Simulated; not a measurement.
# ZrRb2Cl6, Hartree-Fock: a self-consistent calculation at fixed positions

Program: an electronic-structure code (development build), plane waves with its own PAW datasets. The cell is strained, with displaced atoms. It was generated, and needn't be a real material.

## Input

Lengths are in Å, energies in eV and positions fractional. Keys for the starting density, mixing and convergence are left out.

```yaml
crystal:
  lattice:
    - [0.081692, 5.246878, 5.036677]
    - [5.22863, 0.135094, 4.983274]
    - [5.208368, 5.173213, 0.155356]
  atoms:
    - { symbol: Zr, position: [0.009466, 0.004838, 0.012113] }
    - { symbol: Rb, position: [0.209984, 0.220857, 0.298075] }
    - { symbol: Rb, position: [0.719534, 0.793458, 0.800432] }
    - { symbol: Cl, position: [0.751315, 0.249087, 0.236513] }
    - { symbol: Cl, position: [0.269686, 0.751795, 0.211077] }
    - { symbol: Cl, position: [0.200276, 0.762564, 0.799253] }
    - { symbol: Cl, position: [0.759849, 0.216232, 0.802747] }
    - { symbol: Cl, position: [0.234112, 0.224887, 0.771201] }
    - { symbol: Cl, position: [0.750958, 0.765093, 0.259121] }
kpoints:
  mp_grid: { grid: [2, 2, 2], shift: [0, 0, 0] }
magnetization:
  spin_polarized: false
scf:
  occupations: { method: fermi_dirac }
hamiltonian:
  pseudopotentials: { kind: paw }
  xc: hf
basis:
  ecutwfc: 420
```

## Result

The hybrid ran on the mesh above. Its free energy and density were then corrected to a 3×3×3 mesh, by adding the change that a PBE run showed between the two meshes.

- Free energy: -17000.3649 eV per cell, -1888.9294 eV per atom (its zero depends on the PAW datasets)
- Valence electrons: 72
- k-points at the start of the run: 8
- Spin: not polarised

Electrons near each atom are the smooth valence density's integral over a sphere (radii in Å: Zr 1.40, Rb 1.40, Cl 1.28). The spheres may overlap, only waves up to 11 Å⁻¹ are summed, and the values aren't ionic charges.

| Atom | Electrons |
|---|---|
| Zr 1 | 10.09 |
| Rb 2 | 7.43 |
| Rb 3 | 7.45 |
| Cl 4 | 6.34 |
| Cl 5 | 6.37 |
| Cl 6 | 6.37 |
| Cl 7 | 6.38 |
| Cl 8 | 6.45 |
| Cl 9 | 6.34 |

Long-wave Fourier components of the smooth valence density, as the integral over the cell of the density times exp(-iG·r), in electrons:

| h k l | d, Å | Re | Im |
|---|---|---|---|
| 1 1 1 | 6.011 | 9.97 | -0.99 |
| 1 0 0 | 5.885 | 11.8 | 0.03 |
| 0 1 0 | 5.800 | 15.7 | -0.16 |
| 0 0 1 | 5.766 | 15.4 | -1.22 |
| 0 1 1 | 5.177 | 8.25 | 5.07 |
| 1 0 1 | 5.139 | 7.38 | 1.36 |
| 1 1 0 | 4.928 | 7.36 | -2.48 |
| 1 1 2 | 3.668 | 7.85 | -5.34 |
| 2 1 1 | 3.633 | 7.63 | 1.56 |
| 1 -1 0 | 3.627 | 8.05 | 2.66 |
| 1 2 1 | 3.605 | 7.00 | -2.20 |
| 1 0 -1 | 3.535 | 7.16 | 1.37 |
| 0 1 -1 | 3.486 | 8.20 | 1.22 |
| 1 2 2 | 3.145 | 11.2 | -3.32 |

This state isn't known to be the ground state.
